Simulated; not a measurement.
# Rb2PtS2, LDA +U with spin-orbit coupling: a self-consistent calculation at fixed positions

Program: an electronic-structure code (development build), plane waves with its own PAW datasets. The cell is a known structure type with other elements put in, at an estimated volume. It was generated, and needn't be a real material.

## Input

Lengths are in Å, energies in eV and positions fractional. Keys for the starting density, mixing and convergence are left out.

```yaml
crystal:
  lattice:
    - [0.0, 0.0, 3.724409]
    - [4.860405, -3.672537, 1.862204]
    - [4.860405, 3.672537, -1.862204]
  atoms:
    - { symbol: Rb, position: [0.5, 0.692, 0.692] }
    - { symbol: Rb, position: [0.5, 0.308, 0.308] }
    - { symbol: Pt, position: [0.0, 0.0, 0.0] }
    - { symbol: S, position: [0.716, 0.784, 0.216] }
    - { symbol: S, position: [0.284, 0.216, 0.784] }
kpoints:
  mp_grid: { grid: [5, 3, 3], shift: [0.5, 0.5, 0.5] }
magnetization:
  noncollinear: true
  spin_orbit: true
scf:
  occupations: { method: fermi_dirac }
hamiltonian:
  pseudopotentials: { kind: paw_fr }
  xc: lda
  hubbard:
    projectors: all-electron-ortho-atomic
    sites: [{ species: Pt, l: d, u_eff: 6.96 }]
basis:
  ecutwfc: 420
```

## Result

- Free energy: -20362.1588 eV per cell, -4072.4318 eV per atom (its zero depends on the PAW datasets)
- Energy extrapolated to zero smearing: -20362.1588 eV per cell
- Valence electrons: 48
- k-points at the start of the run: 16
- Spin: spinor wavefunctions, with every site's spin moment under 0.01 μB

Electrons near each atom are the smooth valence density's integral over a sphere (radii in Å: Rb 1.40, Pt 1.40, S 1.32). The spheres may overlap, only waves up to 11 Å⁻¹ are summed, and the values aren't ionic charges.

| Atom | Electrons |
|---|---|
| Rb 1 | 7.46 |
| Rb 2 | 7.46 |
| Pt 3 | 17.05 |
| S 4 | 5.30 |
| S 5 | 5.30 |

Eigenvalues of the Hubbard occupation matrices (spin and orbital together):

- Pt 3 5d: 0.61 0.61 0.95 0.95 0.98 0.98 0.99 0.99 0.99 0.99

Long-wave Fourier components of the smooth valence density, as its integral over the cell times exp(-iG·r), in electrons:

| h k l | d, Å | Re | Im |
|---|---|---|---|
| 0 0 1 | 5.860 | 12.7 | 0.00 |
| 0 1 0 | 5.860 | 12.7 | 0.00 |
| 0 1 1 | 4.860 | 14.1 | 0.00 |
| 0 1 -1 | 3.672 | 16.7 | 0.00 |
| 1 0 -1 | 3.478 | 9.17 | 0.00 |
| 1 1 0 | 3.478 | 9.17 | 0.00 |
| 1 0 0 | 3.322 | 1.28 | 0.00 |
| 1 1 -1 | 3.322 | 1.28 | 0.00 |
| 0 2 1 | 2.965 | 18.9 | 0.00 |
| 0 1 2 | 2.965 | 18.9 | 0.00 |
| 0 0 2 | 2.930 | 0.07 | 0.00 |
| 0 2 0 | 2.930 | 0.07 | 0.00 |
| 1 0 -2 | 2.743 | 14.6 | 0.00 |
| 1 1 1 | 2.743 | 14.6 | 0.00 |

This state isn't known to be the ground state.
